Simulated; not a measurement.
# CoN2C2S2, r2SCAN: a self-consistent calculation at fixed positions

Program: an electronic-structure code (development build), plane waves with its own PAW datasets. The cell is strained, with displaced atoms. It was generated, and needn't be a real material.

## Input

Lengths are in Å, energies in eV and positions fractional. Keys for the starting density, mixing and convergence are left out.

```yaml
crystal:
  lattice:
    - [0.017579, 3.625319, -0.061626]
    - [5.26513, -1.787511, 0.066662]
    - [1.687428, 0.106091, -5.819649]
  atoms:
    - { symbol: Co, position: [0.989643, 0.002239, 0.999587] }
    - { symbol: "N", position: [0.871956, 0.724323, 0.83179] }
    - { symbol: "N", position: [0.135725, 0.265797, 0.165405] }
    - { symbol: C, position: [0.763313, 0.52923, 0.775938] }
    - { symbol: C, position: [0.242293, 0.475708, 0.215901] }
    - { symbol: S, position: [0.629718, 0.246803, 0.7393] }
    - { symbol: S, position: [0.370548, 0.760851, 0.257203] }
kpoints:
  mp_grid: { grid: [5, 4, 3], shift: [0.5, 0.0, 0.5] }
magnetization:
  spin_polarized: true
scf:
  occupations: { method: fermi_dirac, width: 0.0143 }
hamiltonian:
  pseudopotentials: { kind: paw }
  xc: r2scan
basis:
  ecutwfc: 500
```

## Result

- Free energy: -8214.7574 eV per cell, -1173.5368 eV per atom (its zero depends on the PAW datasets)
- Energy extrapolated to zero smearing: -8214.7574 eV per cell
- Valence electrons: 47
- k-points at the start of the run: 31
- Spin: collinear
- Total spin moment of the cell: about 3.0 μB

Electrons near each atom are the smooth valence density's integral over a sphere (radii in Å: Co 1.39, N 1.02, C 1.06, S 1.32). The spheres may overlap, only waves up to 11 Å⁻¹ are summed, and the values aren't ionic charges. The spin moments are the program's own, from other spheres that don't overlap.

| Atom | Electrons | Spin moment, μB |
|---|---|---|
| Co 1 | 16.56 | 2.35 |
| N 2 | 5.38 | 0.05 |
| N 3 | 5.26 | 0.06 |
| C 4 | 4.98 | -0.01 |
| C 5 | 4.71 | -0.01 |
| S 6 | 5.88 | 0.04 |
| S 7 | 5.82 | 0.04 |

Long-wave Fourier components of the smooth valence density, as its integral over the cell times exp(-iG·r), in electrons:

| h k l | d, Å | Re | Im |
|---|---|---|---|
| 0 0 1 | 5.829 | 20.6 | 0.12 |
| 0 1 0 | 5.075 | 7.91 | -0.17 |
| 0 1 1 | 4.478 | 12.7 | -0.60 |
| 1 -1 0 | 3.413 | 13.7 | 0.65 |
| 1 0 0 | 3.413 | 14.2 | 0.77 |
| 0 1 -1 | 3.397 | 12.7 | 0.16 |
| 1 0 1 | 3.117 | 2.34 | 0.83 |
| 1 -1 -1 | 3.025 | 2.66 | 1.18 |
| 0 0 2 | 2.914 | 0.27 | -0.29 |
| 0 1 2 | 2.889 | 10.0 | -0.27 |
| 1 -1 1 | 2.872 | 26.0 | 0.91 |
| 1 0 -1 | 2.798 | 25.6 | 0.34 |
| 0 2 1 | 2.600 | 12.4 | -0.44 |
| 0 2 0 | 2.538 | 5.20 | -0.60 |

This state isn't known to be the ground state.
